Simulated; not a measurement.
# Pb4Sb8, r2SCAN: a self-consistent calculation at fixed positions

Program: an electronic-structure code (development build), plane waves with its own PAW datasets. The cell is a known structure type with other elements put in, at an estimated volume. It was generated, and needn't be a real material.

## Input

Lengths are in Å, energies in eV and positions fractional. Keys for the starting density, mixing and convergence are left out.

```yaml
crystal:
  lattice:
    - [7.1146, 0.0, 0.0]
    - [0.0, 7.1146, 0.0]
    - [0.0, 0.0, 7.1146]
  atoms:
    - { symbol: Pb, position: [0.0, 0.0, 0.0] }
    - { symbol: Pb, position: [0.5, 0.0, 0.5] }
    - { symbol: Pb, position: [0.5, 0.5, 0.0] }
    - { symbol: Pb, position: [0.0, 0.5, 0.5] }
    - { symbol: Sb, position: [0.375, 0.375, 0.375] }
    - { symbol: Sb, position: [0.125, 0.625, 0.875] }
    - { symbol: Sb, position: [0.875, 0.125, 0.625] }
    - { symbol: Sb, position: [0.625, 0.875, 0.125] }
    - { symbol: Sb, position: [0.625, 0.625, 0.625] }
    - { symbol: Sb, position: [0.875, 0.375, 0.125] }
    - { symbol: Sb, position: [0.125, 0.875, 0.375] }
    - { symbol: Sb, position: [0.375, 0.125, 0.875] }
kpoints:
  mp_grid: { grid: [3, 3, 3], shift: [0.5, 0.5, 0.5] }
magnetization:
  spin_polarized: false
scf:
  occupations: { method: gaussian, width: 0.0107 }
  lower_state_search: "off"
hamiltonian:
  pseudopotentials: { kind: paw }
  xc: r2scan
basis:
  ecutwfc: 500
```

## Result

- Free energy: -99672.4902 eV per cell, -8306.0408 eV per atom (its zero depends on the PAW datasets)
- Energy extrapolated to zero smearing: -99672.4887 eV per cell
- Valence electrons: 176
- k-points at the start of the run: 4
- Spin: not polarised

Electrons near each atom are the smooth valence density's integral over a sphere (radii in Å: Pb 1.40, Sb 1.40). The spheres may overlap, only waves up to 11 Å⁻¹ are summed, and the values aren't ionic charges.

| Atom | Electrons |
|---|---|
| Pb 1 | 12.14 |
| Pb 2 | 12.14 |
| Pb 3 | 12.14 |
| Pb 4 | 12.14 |
| Sb 5 | 13.06 |
| Sb 6 | 13.06 |
| Sb 7 | 13.06 |
| Sb 8 | 13.06 |
| Sb 9 | 13.06 |
| Sb 10 | 13.06 |
| Sb 11 | 13.06 |
| Sb 12 | 13.06 |

Long-wave Fourier components of the smooth valence density, as its integral over the cell times exp(-iG·r), in electrons:

| h k l | d, Å | Re | Im |
|---|---|---|---|
| 1 1 1 | 4.108 | 7.80 | 0.00 |
| 1 1 -1 | 4.108 | 7.80 | 0.00 |
| 1 -1 1 | 4.108 | 7.80 | 0.00 |
| 1 -1 -1 | 4.108 | 7.80 | 0.00 |
| 0 0 2 | 3.557 | 35.1 | 0.00 |
| 0 2 0 | 3.557 | 35.1 | 0.00 |
| 2 0 0 | 3.557 | 35.1 | 0.00 |
| 0 2 1 | 3.182 | 52.6 | 0.00 |
| 0 2 -1 | 3.182 | -52.6 | 0.00 |
| 1 0 2 | 3.182 | 52.6 | 0.00 |
| 1 0 -2 | 3.182 | -52.6 | 0.00 |
| 2 1 0 | 3.182 | 52.6 | 0.00 |
| 2 -1 0 | 3.182 | -52.6 | 0.00 |
| 1 1 2 | 2.905 | -34.5 | 0.00 |

This state isn't known to be the ground state.
